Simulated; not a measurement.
# Rb4S6, a composed functional: a self-consistent calculation at fixed positions

Program: an electronic-structure code (development build), plane waves with its own PAW datasets. The cell is a known structure type with other elements put in, at an estimated volume. It was generated, and needn't be a real material.

## Input

Lengths are in Å, energies in eV and positions fractional. Keys for the starting density, mixing and convergence are left out.

```yaml
crystal:
  lattice:
    - [3.848152, 5.476235, 0.0]
    - [3.848152, -5.476235, 0.0]
    - [0.0, 0.0, -7.952688]
  atoms:
    - { symbol: Rb, position: [0.5735, 0.4265, 0.3256] }
    - { symbol: Rb, position: [0.4265, 0.5735, 0.8256] }
    - { symbol: Rb, position: [0.0987, 0.9013, 0.0452] }
    - { symbol: Rb, position: [0.9013, 0.0987, 0.5452] }
    - { symbol: S, position: [0.7895, 0.2105, 0.0] }
    - { symbol: S, position: [0.2105, 0.7895, 0.5] }
    - { symbol: S, position: [0.0644, 0.397, 0.1651] }
    - { symbol: S, position: [0.9356, 0.603, 0.6651] }
    - { symbol: S, position: [0.603, 0.9356, 0.1651] }
    - { symbol: S, position: [0.397, 0.0644, 0.6651] }
kpoints:
  mp_grid: { grid: [3, 3, 3], shift: [0.5, 0.5, 0.0] }
magnetization:
  spin_polarized: false
scf:
  occupations: { method: fermi_dirac, width: 0.0109 }
  lower_state_search: "off"
hamiltonian:
  pseudopotentials: { kind: paw }
  xc: { exchange: r2scan, correlation: pbesol }
basis:
  ecutwfc: 500
```

## Result

- Free energy: -18598.8204 eV per cell, -1859.8820 eV per atom (its zero depends on the PAW datasets)
- Energy extrapolated to zero smearing: -18598.8204 eV per cell
- Valence electrons: 72
- k-points at the start of the run: 8
- Spin: not polarised

Electrons near each atom are the smooth valence density's integral over a sphere (radii in Å: Rb 1.40, S 1.32). The spheres may overlap, only waves up to 11 Å⁻¹ are summed, and the values aren't ionic charges.

| Atom | Electrons |
|---|---|
| Rb 1 | 7.46 |
| Rb 2 | 7.46 |
| Rb 3 | 7.47 |
| Rb 4 | 7.47 |
| S 5 | 5.19 |
| S 6 | 5.19 |
| S 7 | 5.23 |
| S 8 | 5.23 |
| S 9 | 5.23 |
| S 10 | 5.23 |

Long-wave Fourier components of the smooth valence density, as its integral over the cell times exp(-iG·r), in electrons:

| h k l | d, Å | Re | Im |
|---|---|---|---|
| 0 1 0 | 6.297 | 2.63 | 0.00 |
| 1 0 0 | 6.297 | 2.63 | 0.00 |
| 1 -1 0 | 5.476 | -5.23 | 0.00 |
| 0 1 1 | 4.937 | -4.63 | 0.47 |
| 0 1 -1 | 4.937 | 4.63 | 0.47 |
| 1 0 1 | 4.937 | 4.63 | -0.47 |
| 1 0 -1 | 4.937 | -4.63 | -0.47 |
| 1 -1 1 | 4.510 | 0.84 | 4.87 |
| 1 -1 -1 | 4.510 | -0.84 | 4.87 |
| 0 0 2 | 3.976 | 2.88 | -10.4 |
| 1 1 0 | 3.848 | 14.2 | 0.00 |
| 0 1 2 | 3.362 | 12.4 | -11.6 |
| 0 1 -2 | 3.362 | 12.4 | 11.6 |
| 1 0 2 | 3.362 | 12.4 | -11.6 |

This state isn't known to be the ground state.
